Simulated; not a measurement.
# Rb4S6B2, r2SCAN: a self-consistent calculation at fixed positions

Program: an electronic-structure code (development build), plane waves with its own PAW datasets. The cell is a known structure type with other elements put in, then strained and with its atoms displaced. It was generated, and needn't be a real material.

## Input

Lengths are in Å, energies in eV and positions fractional. Keys for the starting density, mixing and convergence are left out.

```yaml
crystal:
  lattice:
    - [0.145985, 6.702548, 0.137175]
    - [6.209345, -3.210585, -0.04714]
    - [-1.023926, 3.171551, -7.289128]
  atoms:
    - { symbol: Rb, position: [0.578958, 0.803318, 0.642439] }
    - { symbol: Rb, position: [0.422092, 0.215148, 0.367332] }
    - { symbol: Rb, position: [0.797136, 0.419248, 0.808891] }
    - { symbol: Rb, position: [0.201338, 0.594625, 0.193672] }
    - { symbol: S, position: [0.121745, 0.845476, 0.608297] }
    - { symbol: S, position: [0.887443, 0.153665, 0.375945] }
    - { symbol: S, position: [0.282335, 0.347117, 0.793021] }
    - { symbol: S, position: [0.715652, 0.64266, 0.223021] }
    - { symbol: S, position: [0.236592, 0.005089, 0.983859] }
    - { symbol: S, position: [0.773392, 0.005025, 0.997625] }
    - { symbol: B, position: [0.116453, 0.061869, 0.825563] }
    - { symbol: B, position: [0.883655, 0.948177, 0.182386] }
kpoints:
  mp_grid: { grid: [3, 3, 3], shift: [0.0, 0.0, 0.0] }
magnetization:
  spin_polarized: false
scf:
  occupations: { method: gaussian, width: 0.0522 }
  lower_state_search: "off"
hamiltonian:
  pseudopotentials: { kind: paw }
  xc: r2scan
basis:
  ecutwfc: 500
```

## Result

- Free energy: -18869.7061 eV per cell, -1572.4755 eV per atom (its zero depends on the PAW datasets)
- Energy extrapolated to zero smearing: -18869.6939 eV per cell
- Valence electrons: 78
- k-points at the start of the run: 14
- Spin: not polarised

Electrons near each atom are the smooth valence density's integral over a sphere (radii in Å: Rb 1.40, S 1.32, B 1.15). The spheres may overlap, only waves up to 11 Å⁻¹ are summed, and the values aren't ionic charges.

| Atom | Electrons |
|---|---|
| Rb 1 | 7.50 |
| Rb 2 | 7.50 |
| Rb 3 | 7.48 |
| Rb 4 | 7.48 |
| S 5 | 5.35 |
| S 6 | 5.49 |
| S 7 | 5.46 |
| S 8 | 5.35 |
| S 9 | 5.35 |
| S 10 | 5.33 |
| B 11 | 3.09 |
| B 12 | 2.95 |

Long-wave Fourier components of the smooth valence density, as its integral over the cell times exp(-iG·r), in electrons:

| h k l | d, Å | Re | Im |
|---|---|---|---|
| 0 0 1 | 7.349 | 2.63 | 0.29 |
| 0 1 0 | 6.207 | 5.80 | -0.30 |
| 1 0 0 | 5.768 | 1.64 | -0.17 |
| 1 -1 1 | 5.460 | 2.78 | 0.31 |
| 1 0 1 | 5.344 | 5.52 | -0.50 |
| 1 -1 0 | 5.335 | 5.35 | -0.39 |
| 0 1 -1 | 5.136 | -0.97 | -1.47 |
| 0 1 1 | 4.427 | -0.42 | 0.39 |
| 1 0 -1 | 4.012 | 5.54 | 0.55 |
| 1 -1 2 | 3.808 | 6.41 | 0.92 |
| 1 -1 -1 | 3.682 | -1.92 | 0.46 |
| 0 0 2 | 3.675 | -10.1 | 1.90 |
| 1 1 0 | 3.607 | -0.27 | -0.11 |
| 1 0 2 | 3.604 | -0.98 | -0.83 |

This state isn't known to be the ground state.
